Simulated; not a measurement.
# Th2Cl8, PBE: a self-consistent calculation at fixed positions

Program: an electronic-structure code (development build), plane waves with its own PAW datasets. The cell is a known structure type with other elements put in, at an estimated volume. It was generated, and needn't be a real material.

## Input

Lengths are in Å, energies in eV and positions fractional. Keys for the starting density, mixing and convergence are left out.

```yaml
crystal:
  lattice:
    - [-4.180206, 4.180206, 3.772566]
    - [4.180206, -4.180206, 3.772566]
    - [4.180206, 4.180206, -3.772566]
  atoms:
    - { symbol: Th, position: [0.0, 0.0, 0.0] }
    - { symbol: Th, position: [0.75, 0.25, 0.5] }
    - { symbol: Cl, position: [0.196, 0.916, 0.28] }
    - { symbol: Cl, position: [0.666, 0.886, 0.22] }
    - { symbol: Cl, position: [0.636, 0.916, 0.72] }
    - { symbol: Cl, position: [0.666, 0.446, 0.78] }
    - { symbol: Cl, position: [0.554, 0.334, 0.22] }
    - { symbol: Cl, position: [0.084, 0.804, 0.72] }
    - { symbol: Cl, position: [0.114, 0.334, 0.78] }
    - { symbol: Cl, position: [0.084, 0.364, 0.28] }
kpoints:
  mp_grid: { grid: [3, 3, 3], shift: [0.5, 0.5, 0.5] }
magnetization:
  spin_polarized: false
scf:
  occupations: { method: fermi_dirac }
  lower_state_search: "off"
hamiltonian:
  pseudopotentials: { kind: paw }
  xc: pbe
basis:
  ecutwfc: 420
```

## Result

- Free energy: -35121.4848 eV per cell, -3512.1485 eV per atom (its zero depends on the PAW datasets)
- Energy extrapolated to zero smearing: -35121.4848 eV per cell
- Valence electrons: 80
- k-points at the start of the run: 6
- Spin: not polarised

Electrons near each atom are the smooth valence density's integral over a sphere (radii in Å: Th 1.40, Cl 1.28). The spheres may overlap, only waves up to 11 Å⁻¹ are summed, and the values aren't ionic charges.

| Atom | Electrons |
|---|---|
| Th 1 | 8.89 |
| Th 2 | 8.89 |
| Cl 3 | 6.36 |
| Cl 4 | 6.36 |
| Cl 5 | 6.36 |
| Cl 6 | 6.36 |
| Cl 7 | 6.36 |
| Cl 8 | 6.36 |
| Cl 9 | 6.36 |
| Cl 10 | 6.36 |

Long-wave Fourier components of the smooth valence density, as its integral over the cell times exp(-iG·r), in electrons:

| h k l | d, Å | Re | Im |
|---|---|---|---|
| 0 1 0 | 5.601 | 9.46 | -9.46 |
| 0 1 -1 | 5.601 | 9.46 | 9.46 |
| 1 0 0 | 5.601 | 9.46 | 9.46 |
| 1 0 -1 | 5.601 | 9.46 | -9.46 |
| 1 -1 1 | 4.180 | 13.9 | 0.00 |
| 1 -1 -1 | 4.180 | 13.9 | 0.00 |
| 0 1 1 | 3.350 | -0.05 | -0.05 |
| 0 1 -2 | 3.350 | -0.05 | 0.05 |
| 1 0 1 | 3.350 | -0.05 | 0.05 |
| 1 0 -2 | 3.350 | -0.05 | -0.05 |
| 1 -2 0 | 3.350 | -0.05 | 0.05 |
| 1 -2 1 | 3.350 | -0.05 | -0.05 |
| 2 -1 0 | 3.350 | -0.05 | 0.05 |
| 2 -1 -1 | 3.350 | -0.05 | -0.05 |

This state isn't known to be the ground state.
